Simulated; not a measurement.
# PdCl4K2, PBE: a self-consistent calculation at fixed positions

Program: an electronic-structure code (development build), plane waves with its own PAW datasets. The cell is a slab in vacuum. It was generated, and needn't be a real material.

## Input

Lengths are in Å, energies in eV and positions fractional. Keys for the starting density, mixing and convergence are left out.

```yaml
crystal:
  lattice:
    - [8.075319, 0.0, 0.0]
    - [-1.866438, 8.409318, 0.0]
    - [0.0, 0.0, 18.17725385]
  atoms:
    - { symbol: Pd, position: [0.956216, 0.052664, 0.45955291] }
    - { symbol: Cl, position: [0.182364, 0.272312, 0.45707186] }
    - { symbol: Cl, position: [0.619871, 0.387579, 0.54709999] }
    - { symbol: Cl, position: [0.725563, 0.823554, 0.45290001] }
    - { symbol: Cl, position: [0.083389, 0.906742, 0.53908391] }
    - { symbol: K, position: [0.47188, 0.051143, 0.45771311] }
    - { symbol: K, position: [0.944259, 0.543627, 0.46068971] }
kpoints:
  mp_grid: { grid: [3, 2, 1], shift: [0.0, 0.0, 0.0] }
magnetization:
  spin_polarized: false
scf:
  occupations: { method: fermi_dirac }
hamiltonian:
  pseudopotentials: { kind: paw }
  xc: pbe
basis:
  ecutwfc: 420
efield:
  axis: 3
  dipole_correction: true
```

## Result

- Free energy: -14373.1423 eV per cell, -2053.3060 eV per atom (its zero depends on the PAW datasets)
- Energy extrapolated to zero smearing: -14373.0811 eV per cell
- Valence electrons: 64
- k-points at the start of the run: 4
- Spin: not polarised

Electrons near each atom are the smooth valence density's integral over a sphere (radii in Å: Pd 1.40, Cl 1.28, K 1.40). The spheres may overlap, only waves up to 11 Å⁻¹ are summed, and the values aren't ionic charges.

| Atom | Electrons |
|---|---|
| Pd 1 | 17.17 |
| Cl 2 | 6.19 |
| Cl 3 | 6.11 |
| Cl 4 | 6.18 |
| Cl 5 | 6.16 |
| K 6 | 7.78 |
| K 7 | 7.79 |

Long-wave Fourier components of the smooth valence density, as its integral over the cell times exp(-iG·r), in electrons:

| h k l | d, Å | Re | Im |
|---|---|---|---|
| 0 0 1 | 18.177 | -60.7 | -8.81 |
| 0 0 2 | 9.089 | 51.5 | 16.3 |
| 0 1 0 | 8.409 | 18.1 | -7.21 |
| 1 0 0 | 7.883 | 18.1 | 7.70 |
| 0 1 1 | 7.632 | -18.4 | 2.01 |
| 0 1 -1 | 7.632 | -16.2 | 11.7 |
| 1 0 1 | 7.233 | -16.2 | -11.5 |
| 1 0 -1 | 7.233 | -18.5 | -2.99 |
| 1 -1 0 | 6.497 | 14.6 | -3.65 |
| 0 1 2 | 6.173 | 17.0 | 3.05 |
| 0 1 -2 | 6.173 | 12.9 | -14.7 |
| 1 -1 1 | 6.117 | -8.40 | 1.24 |
| 1 -1 -1 | 6.117 | -19.0 | 5.67 |
| 0 0 3 | 6.059 | -38.4 | -21.5 |

This state isn't known to be the ground state.
